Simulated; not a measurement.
# HoFe5, PBE: a self-consistent calculation at fixed positions

Program: an electronic-structure code (development build), plane waves with its own PAW datasets. The cell matches entry 1524974 of the Crystallography Open Database, at 1.045 times its volume per atom.

## Input

Lengths are in Å, energies in eV and positions fractional. Keys for the starting density, mixing and convergence are left out.

```yaml
crystal:
  lattice:
    - [4.93203407, 0.0, 0.0]
    - [-2.46601703, 4.27126328, 0.0]
    - [0.0, 0.0, 4.16076948]
  atoms:
    - { symbol: Ho, position: [0.0, 0.0, 0.0], spin: 4.0 }
    - { symbol: Fe, position: [0.3333, 0.6667, 0.0], spin: 4.0 }
    - { symbol: Fe, position: [0.6666, 0.3333, 0.0], spin: 4.0 }
    - { symbol: Fe, position: [0.5, 0.0, 0.5], spin: 4.0 }
    - { symbol: Fe, position: [0.5, 0.5, 0.5], spin: 4.0 }
    - { symbol: Fe, position: [0.0, 0.5, 0.5], spin: 4.0 }
kpoints:
  mp_grid: { grid: [4, 4, 4], shift: [0.0, 0.0, 0.0] }
magnetization:
  spin_polarized: true
scf:
  occupations: { method: fermi_dirac, width: 0.0158 }
hamiltonian:
  pseudopotentials: { kind: paw }
  xc: pbe
basis:
  ecutwfc: 420
```

## Result

- Free energy: -33721.5861 eV per cell, -5620.2644 eV per atom (its zero depends on the PAW datasets)
- Energy extrapolated to zero smearing: -33721.5831 eV per cell
- Valence electrons: 101
- k-points at the start of the run: 36 (the crystal's symmetry wasn't imposed)
- Spin: collinear
- Total spin moment of the cell: about 14.4 μB

Electrons near each atom are the smooth valence density's integral over a sphere (radii in Å: Ho 1.40, Fe 1.40). The spheres may overlap, only waves up to 11 Å⁻¹ are summed, and the values aren't ionic charges. The spin moments are the program's own, from other spheres that don't overlap.

| Atom | Electrons | Spin moment, μB |
|---|---|---|
| Ho 1 | 18.91 | 3.65 |
| Fe 2 | 15.84 | 2.26 |
| Fe 3 | 15.84 | 2.26 |
| Fe 4 | 15.89 | 2.20 |
| Fe 5 | 15.89 | 2.20 |
| Fe 6 | 15.89 | 2.20 |

Long-wave Fourier components of the smooth valence density, as its integral over the cell times exp(-iG·r), in electrons:

| h k l | d, Å | Re | Im |
|---|---|---|---|
| 1 0 0 | 4.271 | -10.4 | 0.00 |
| 1 -1 0 | 4.271 | -10.4 | 0.00 |
| 0 1 0 | 4.271 | -10.4 | 0.00 |
| 0 0 1 | 4.161 | 2.96 | 0.00 |
| 1 0 1 | 2.980 | 13.4 | 0.00 |
| 1 0 -1 | 2.980 | 13.4 | 0.00 |
| 1 -1 1 | 2.980 | 13.4 | 0.00 |
| 1 -1 -1 | 2.980 | 13.4 | 0.00 |
| 0 1 1 | 2.980 | 13.4 | 0.00 |
| 0 1 -1 | 2.980 | 13.4 | 0.00 |
| 2 -1 0 | 2.466 | 21.5 | 0.01 |
| 1 1 0 | 2.466 | 21.5 | 0.01 |
| 1 -2 0 | 2.466 | 21.5 | 0.01 |
| 2 0 0 | 2.136 | 27.8 | -0.01 |

This state isn't known to be the ground state. An open f shell has many self-consistent states, and a run often ends in a higher one.
